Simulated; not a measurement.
# I3LaV, LDA with spin-orbit coupling: a self-consistent calculation at fixed positions

Program: an electronic-structure code (development build), plane waves with its own PAW datasets. The cell is a known structure type with other elements put in, then strained and with its atoms displaced. It was generated, and needn't be a real material.

## Input

Lengths are in Å, energies in eV and positions fractional. Keys for the starting density, mixing and convergence are left out.

```yaml
crystal:
  lattice:
    - [5.565306, 0.039372, 0.0038]
    - [0.039372, 5.578282, -0.03994]
    - [0.0038, -0.03994, 5.496085]
  atoms:
    - { symbol: I, position: [0.517729, 0.507144, 0.989886] }
    - { symbol: I, position: [0.996096, 0.458989, 0.505594] }
    - { symbol: I, position: [0.496812, 0.984594, 0.54449] }
    - { symbol: La, position: [0.998663, 0.001646, 0.973223] }
    - { symbol: V, position: [0.514638, 0.530835, 0.474484], spin: 2, spin_axis: [0.00069, -0.00727, 0.99997] }
kpoints:
  mp_grid: { grid: [3, 3, 4], shift: [0.5, 0.5, 0.5] }
magnetization:
  noncollinear: true
  spin_orbit: true
scf:
  occupations: { method: gaussian, width: 0.1119 }
hamiltonian:
  pseudopotentials: { kind: paw_fr }
  xc: lda
basis:
  ecutwfc: 420
```

## Result

- Free energy: -31019.0725 eV per cell, -6203.8145 eV per atom (its zero depends on the PAW datasets)
- Energy extrapolated to zero smearing: -31019.0481 eV per cell
- Valence electrons: 75
- k-points at the start of the run: 36
- Spin: spinor wavefunctions
- Total spin moment of the cell: about (-0.5, -2.4, 2.5) μB

Electrons near each atom are the smooth valence density's integral over a sphere (radii in Å: I 1.40, La 1.40, V 1.40). The spheres may overlap, only waves up to 11 Å⁻¹ are summed, and the values aren't ionic charges. The spin moments are the program's own, under a smooth weight round each atom that overlaps its neighbours', so an atom can show some of a neighbour's spin and they needn't add up to the total.

| Atom | Electrons | Spin moment (x, y, z), μB |
|---|---|---|
| I 1 | 15.15 | -0.01, -0.03, 0.03 |
| I 2 | 15.13 | 0.00, -0.01, 0.01 |
| I 3 | 15.16 | -0.01, -0.02, 0.02 |
| La 4 | 8.09 | -0.01, -0.05, 0.06 |
| V 5 | 12.14 | -0.37, -1.68, 1.78 |

Long-wave Fourier components of the smooth valence density, as its integral over the cell times exp(-iG·r), in electrons:

| h k l | d, Å | Re | Im |
|---|---|---|---|
| 0 1 0 | 5.577 | -17.2 | 0.46 |
| 1 0 0 | 5.565 | -17.7 | 2.77 |
| 0 0 1 | 5.496 | -17.2 | 4.88 |
| 1 1 0 | 3.968 | 3.31 | -9.67 |
| 0 1 -1 | 3.943 | 2.92 | -4.17 |
| 1 0 1 | 3.913 | 2.71 | -0.72 |
| 1 -1 0 | 3.912 | 3.53 | 4.11 |
| 1 0 -1 | 3.907 | 2.49 | 1.62 |
| 0 1 1 | 3.887 | 3.01 | 5.26 |
| 1 1 -1 | 3.231 | 27.0 | 8.26 |
| 1 -1 1 | 3.204 | 26.8 | -8.05 |
| 1 1 1 | 3.203 | 27.1 | 1.78 |
| 1 -1 -1 | 3.170 | 26.8 | -1.47 |
| 0 2 0 | 2.789 | 37.9 | 2.52 |

This state isn't known to be the ground state.
